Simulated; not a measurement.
# CeBTe2, a composed functional: a self-consistent calculation at fixed positions

Program: an electronic-structure code (development build), plane waves with its own PAW datasets. The cell is a known structure type with other elements put in, then strained and with its atoms displaced. It was generated, and needn't be a real material.

## Input

Lengths are in Å, energies in eV and positions fractional. Keys for the starting density, mixing and convergence are left out.

```yaml
crystal:
  lattice:
    - [4.215506, 0.049913, -0.04363]
    - [-2.064527, 3.743925, 0.046232]
    - [-2.172554, 1.282525, 7.859949]
  atoms:
    - { symbol: Ce, position: [0.015837, 0.005454, 0.000988] }
    - { symbol: B, position: [0.504141, 0.511312, 0.488782] }
    - { symbol: Te, position: [0.281617, 0.753351, 0.791996] }
    - { symbol: Te, position: [0.746288, 0.281862, 0.204245] }
kpoints:
  mp_grid: { grid: [5, 5, 3], shift: [0.5, 0.5, 0.5] }
magnetization:
  spin_polarized: false
scf:
  occupations: { method: methfessel_paxton, width: 0.0873 }
  lower_state_search: standard
hamiltonian:
  pseudopotentials: { kind: paw }
  xc: { exchange: r2scan, correlation: pbesol }
basis:
  ecutwfc: 500
```

## Result

- Free energy: -20764.4031 eV per cell, -5191.1008 eV per atom (its zero depends on the PAW datasets)
- Energy extrapolated to zero smearing: -20764.4019 eV per cell
- Valence electrons: 47
- k-points at the start of the run: 38
- Spin: not polarised

Electrons near each atom are the smooth valence density's integral over a sphere (radii in Å: Ce 1.40, B 1.15, Te 1.40). The spheres may overlap, only waves up to 11 Å⁻¹ are summed, and the values aren't ionic charges.

| Atom | Electrons |
|---|---|
| Ce 1 | 9.43 |
| B 2 | 1.80 |
| Te 3 | 14.27 |
| Te 4 | 14.28 |

Long-wave Fourier components of the smooth valence density, as its integral over the cell times exp(-iG·r), in electrons:

| h k l | d, Å | Re | Im |
|---|---|---|---|
| 0 0 1 | 7.828 | 15.5 | -0.13 |
| 0 0 2 | 3.914 | -11.3 | -0.31 |
| 0 1 0 | 3.712 | 2.63 | 0.14 |
| 1 0 0 | 3.663 | 2.06 | -0.35 |
| 1 -1 -1 | 3.612 | 2.80 | -0.34 |
| 0 1 1 | 3.602 | -13.9 | 1.88 |
| 1 0 -1 | 3.554 | -14.0 | 1.43 |
| 1 -1 0 | 3.454 | -13.7 | -0.79 |
| 0 1 -1 | 3.152 | 24.3 | -2.54 |
| 1 -1 -2 | 3.129 | 24.3 | -0.37 |
| 1 0 1 | 3.123 | 23.9 | -1.83 |
| 0 1 2 | 2.958 | -4.96 | 0.46 |
| 1 0 -2 | 2.931 | -4.56 | 0.67 |
| 1 -1 1 | 2.845 | -5.13 | -0.70 |

This state isn't known to be the ground state.
